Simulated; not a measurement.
# CaS2, a composed functional: a self-consistent calculation at fixed positions

Program: an electronic-structure code (development build), plane waves with its own PAW datasets. The system is an isolated atom, molecule or cluster in a periodic box.

## Input

Lengths are in Å, energies in eV and positions fractional. Keys for the starting density, mixing and convergence are left out.

```yaml
crystal:
  lattice:
    - [13.672871, 0.0, 0.0]
    - [0.0, 13.211723, 0.0]
    - [0.0, 0.0, 13.362471]
  atoms:
    - { symbol: Ca, position: [0.426023082, 0.455253783, 0.53326724] }
    - { symbol: S, position: [0.591090208, 0.423182574, 0.581591539] }
    - { symbol: S, position: [0.408909792, 0.576817426, 0.418408461] }
kpoints:
  mp_grid: { grid: [1, 1, 1], shift: [0.0, 0.0, 0.0] }
magnetization:
  spin_polarized: false
scf:
  occupations: { method: gaussian, width: 0.0225 }
  lower_state_search: "off"
hamiltonian:
  pseudopotentials: { kind: paw }
  xc: { exchange: r2scan, correlation: pbesol }
basis:
  ecutwfc: 500
```

## Result

- Free energy: -3639.1080 eV per cell, -1213.0360 eV per atom (its zero depends on the PAW datasets)
- Energy extrapolated to zero smearing: -3639.1004 eV per cell
- Valence electrons: 22
- k-points at the start of the run: 1
- Spin: not polarised

Electrons near each atom are the smooth valence density's integral over a sphere (radii in Å: Ca 1.40, S 1.32). The spheres may overlap, only waves up to 11 Å⁻¹ are summed, and the values aren't ionic charges.

| Atom | Electrons |
|---|---|
| Ca 1 | 8.83 |
| S 2 | 5.08 |
| S 3 | 5.19 |

Long-wave Fourier components of the smooth valence density, as its integral over the cell times exp(-iG·r), in electrons:

| h k l | d, Å | Re | Im |
|---|---|---|---|
| 1 0 0 | 13.673 | -18.4 | -3.92 |
| 0 0 1 | 13.363 | -19.4 | 1.78 |
| 0 1 0 | 13.212 | -19.4 | -2.39 |
| 1 0 1 | 9.556 | 13.8 | 2.18 |
| 1 0 -1 | 9.556 | 18.6 | 5.34 |
| 1 1 0 | 9.501 | 18.2 | 5.80 |
| 1 -1 0 | 9.501 | 14.3 | 1.58 |
| 0 1 1 | 9.395 | 20.3 | 0.61 |
| 0 1 -1 | 9.395 | 14.0 | 3.94 |
| 1 1 1 | 7.743 | -16.5 | -4.28 |
| 1 1 -1 | 7.743 | -15.4 | -6.82 |
| 1 -1 1 | 7.743 | -8.40 | 0.16 |
| 1 -1 -1 | 7.743 | -17.4 | -3.21 |
| 2 0 0 | 6.836 | 9.55 | 6.56 |

This state isn't known to be the ground state.
